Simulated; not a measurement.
# Sn2O6Te4, a composed functional: a self-consistent calculation at fixed positions

Program: an electronic-structure code (development build), plane waves with its own PAW datasets. The cell is a known structure type with other elements put in, at an estimated volume. It was generated, and needn't be a real material.

## Input

Lengths are in Å, energies in eV and positions fractional. Keys for the starting density, mixing and convergence are left out.

```yaml
crystal:
  lattice:
    - [0.0, 6.764073, 0.0]
    - [5.859575, -3.382037, 0.0]
    - [0.0, 0.0, -5.404517]
  atoms:
    - { symbol: Sn, position: [0.166, 0.0, 0.437] }
    - { symbol: Sn, position: [0.834, 0.0, 0.937] }
    - { symbol: O, position: [0.416, 0.26, 0.5] }
    - { symbol: O, position: [0.584, 0.74, 0.0] }
    - { symbol: O, position: [0.156, 0.74, 0.5] }
    - { symbol: O, position: [0.844, 0.26, 0.0] }
    - { symbol: Te, position: [0.505, 0.332, 0.0] }
    - { symbol: Te, position: [0.495, 0.668, 0.5] }
    - { symbol: Te, position: [0.173, 0.668, 0.0] }
    - { symbol: Te, position: [0.827, 0.332, 0.5] }
    - { symbol: O, position: [0.077, 0.0, 0.105] }
    - { symbol: O, position: [0.923, 0.0, 0.605] }
kpoints:
  mp_grid: { grid: [3, 3, 4], shift: [0.0, 0.0, 0.5] }
magnetization:
  spin_polarized: false
scf:
  occupations: { method: fermi_dirac, width: 0.0207 }
  lower_state_search: "off"
hamiltonian:
  pseudopotentials: { kind: paw }
  xc: { exchange: r2scan, correlation: pbe }
basis:
  ecutwfc: 500
```

## Result

- Free energy: -43448.1339 eV per cell, -3620.6778 eV per atom (its zero depends on the PAW datasets)
- Energy extrapolated to zero smearing: -43448.1289 eV per cell
- Valence electrons: 128
- k-points at the start of the run: 8
- Spin: not polarised

Electrons near each atom are the smooth valence density's integral over a sphere (radii in Å: Sn 1.40, O 0.95, Te 1.40). The spheres may overlap, only waves up to 11 Å⁻¹ are summed, and the values aren't ionic charges.

| Atom | Electrons |
|---|---|
| Sn 1 | 13.95 |
| Sn 2 | 13.95 |
| O 3 | 5.80 |
| O 4 | 5.80 |
| O 5 | 5.80 |
| O 6 | 5.80 |
| Te 7 | 13.73 |
| Te 8 | 13.73 |
| Te 9 | 13.73 |
| Te 10 | 13.73 |
| O 11 | 5.90 |
| O 12 | 5.90 |

Long-wave Fourier components of the smooth valence density, as its integral over the cell times exp(-iG·r), in electrons:

| h k l | d, Å | Re | Im |
|---|---|---|---|
| 0 1 0 | 5.860 | 6.51 | 0.00 |
| 1 0 0 | 5.858 | 3.77 | 0.00 |
| 1 -1 0 | 5.858 | 3.77 | 0.00 |
| 1 -1 1 | 3.972 | -9.41 | 6.14 |
| 1 -1 -1 | 3.972 | 9.41 | 6.14 |
| 1 0 1 | 3.972 | -9.41 | 6.14 |
| 1 0 -1 | 3.972 | 9.41 | 6.14 |
| 1 1 0 | 3.383 | 42.4 | 0.00 |
| 1 -2 0 | 3.383 | 42.4 | 0.00 |
| 2 -1 0 | 3.382 | -38.2 | 0.00 |
| 0 2 0 | 2.930 | -11.4 | 0.00 |
| 2 0 0 | 2.929 | 5.91 | 0.00 |
| 2 -2 0 | 2.929 | 5.91 | 0.00 |
| 1 1 1 | 2.867 | -7.69 | 26.1 |

This state isn't known to be the ground state.
